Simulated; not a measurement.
# C2, PBE: a self-consistent calculation at fixed positions

Program: an electronic-structure code (development build), plane waves with its own PAW datasets. The system is an isolated atom, molecule or cluster in a periodic box.

## Input

Lengths are in Å, energies in eV and positions fractional. Keys for the starting density, mixing and convergence are left out.

```yaml
crystal:
  lattice:
    - [8.947123, 0.0, 0.0]
    - [0.0, 7.754741, 0.0]
    - [0.0, 0.0, 8.332164]
  atoms:
    - { symbol: C, position: [0.931319, 0.773122, 0.562367] }
    - { symbol: C, position: [0.851018, 0.978942, 0.469469] }
kpoints:
  mp_grid: { grid: [1, 1, 1], shift: [0.0, 0.0, 0.0] }
magnetization:
  spin_polarized: false
scf:
  occupations: { method: fermi_dirac }
  lower_state_search: "off"
hamiltonian:
  pseudopotentials: { kind: paw }
  xc: pbe
basis:
  ecutwfc: 420
```

## Result

- Free energy: -489.3194 eV per cell, -244.6597 eV per atom (its zero depends on the PAW datasets)
- Energy extrapolated to zero smearing: -489.1620 eV per cell
- Valence electrons: 8
- k-points at the start of the run: 1
- Spin: not polarised

Electrons near each atom are the smooth valence density's integral over a sphere (radii in Å: C 1.06). The spheres may overlap, only waves up to 11 Å⁻¹ are summed, and the values aren't ionic charges.

| Atom | Electrons |
|---|---|
| C 1 | 2.98 |
| C 2 | 2.98 |

Long-wave Fourier components of the smooth valence density, as its integral over the cell times exp(-iG·r), in electrons:

| h k l | d, Å | Re | Im |
|---|---|---|---|
| 1 0 0 | 8.947 | 5.55 | 4.52 |
| 0 0 1 | 8.332 | -6.96 | 0.70 |
| 0 1 0 | 7.755 | 4.04 | 3.99 |
| 1 0 1 | 6.098 | -4.81 | -3.18 |
| 1 0 -1 | 6.098 | -4.82 | -4.81 |
| 1 1 0 | 5.860 | 0.67 | 6.14 |
| 1 -1 0 | 5.860 | 4.02 | -0.38 |
| 0 1 1 | 5.677 | -4.83 | -3.90 |
| 0 1 -1 | 5.677 | -2.41 | -2.91 |
| 1 1 1 | 4.793 | -1.27 | -6.04 |
| 1 1 -1 | 4.793 | -0.04 | -4.70 |
| 1 -1 1 | 4.793 | -2.08 | 0.41 |
| 1 -1 -1 | 4.793 | -5.01 | -0.02 |
| 2 0 0 | 4.474 | 1.05 | 5.08 |

This state isn't known to be the ground state.
